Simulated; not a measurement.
# Cu6Se6, r2SCAN: a self-consistent calculation at fixed positions

Program: an electronic-structure code (development build), plane waves with its own PAW datasets. The cell matches entry 2106767 of the Crystallography Open Database, at 0.994 times its volume per atom.

## Input

Lengths are in Å, energies in eV and positions fractional. Keys for the starting density, mixing and convergence are left out.

```yaml
crystal:
  lattice:
    - [3.65085606, 0.0, 0.0]
    - [-1.82542803, 3.16173317, 0.0]
    - [0.0, 0.0, 15.07649853]
  atoms:
    - { symbol: Cu, position: [0.3333, 0.6667, 0.102], spin: 1.0 }
    - { symbol: Cu, position: [0.6666, 0.3333, 0.602], spin: 1.0 }
    - { symbol: Cu, position: [0.3333, 0.6667, 0.398], spin: 1.0 }
    - { symbol: Cu, position: [0.6667, 0.3334, 0.898], spin: 1.0 }
    - { symbol: Cu, position: [0.3333, 0.6667, 0.75], spin: 1.0 }
    - { symbol: Cu, position: [0.6666, 0.3333, 0.25], spin: 1.0 }
    - { symbol: Se, position: [0.0, 0.0, 0.074], spin: 0.0 }
    - { symbol: Se, position: [0.0, 0.0, 0.574], spin: 0.0 }
    - { symbol: Se, position: [0.0, 0.0, 0.426], spin: 0.0 }
    - { symbol: Se, position: [0.0, 0.0, 0.926], spin: 0.0 }
    - { symbol: Se, position: [0.3333, 0.6667, 0.25], spin: 0.0 }
    - { symbol: Se, position: [0.6666, 0.3333, 0.75], spin: 0.0 }
kpoints:
  mp_grid: { grid: [6, 6, 2], shift: [0.0, 0.0, 0.0] }
magnetization:
  spin_polarized: true
scf:
  occupations: { method: fermi_dirac }
hamiltonian:
  pseudopotentials: { kind: paw }
  xc: r2scan
basis:
  ecutwfc: 500
```

## Result

- Free energy: -72651.0891 eV per cell, -6054.2574 eV per atom (its zero depends on the PAW datasets)
- Energy extrapolated to zero smearing: -72651.0378 eV per cell
- Valence electrons: 210
- k-points at the start of the run: 40
- Spin: collinear, with every site's spin moment under 0.01 μB

Electrons near each atom are the smooth valence density's integral over a sphere (radii in Å: Cu 1.40, Se 1.40). The spheres may overlap, only waves up to 11 Å⁻¹ are summed, and the values aren't ionic charges.

| Atom | Electrons |
|---|---|
| Cu 1 | 19.69 |
| Cu 2 | 19.69 |
| Cu 3 | 19.69 |
| Cu 4 | 19.69 |
| Cu 5 | 19.57 |
| Cu 6 | 19.57 |
| Se 7 | 15.80 |
| Se 8 | 15.80 |
| Se 9 | 15.80 |
| Se 10 | 15.80 |
| Se 11 | 16.18 |
| Se 12 | 16.18 |

Long-wave Fourier components of the smooth valence density, as its integral over the cell times exp(-iG·r), in electrons:

| h k l | d, Å | Re | Im |
|---|---|---|---|
| 0 0 2 | 7.538 | -9.78 | 0.00 |
| 0 0 4 | 3.769 | -10.8 | 0.00 |
| 1 0 0 | 3.162 | -11.3 | -0.01 |
| 1 -1 0 | 3.162 | -11.3 | -0.02 |
| 0 1 0 | 3.162 | -11.3 | 0.00 |
| 1 0 1 | 3.094 | -24.3 | 0.00 |
| 1 0 -1 | 3.094 | 24.3 | 0.01 |
| 1 -1 1 | 3.094 | 24.3 | 0.01 |
| 1 -1 -1 | 3.094 | -24.3 | -0.01 |
| 0 1 1 | 3.094 | 24.3 | 0.00 |
| 0 1 -1 | 3.094 | -24.3 | 0.01 |
| 1 0 2 | 2.916 | 42.4 | 0.01 |
| 1 0 -2 | 2.916 | 42.4 | 0.00 |
| 1 -1 2 | 2.916 | 42.4 | 0.01 |

This state isn't known to be the ground state.
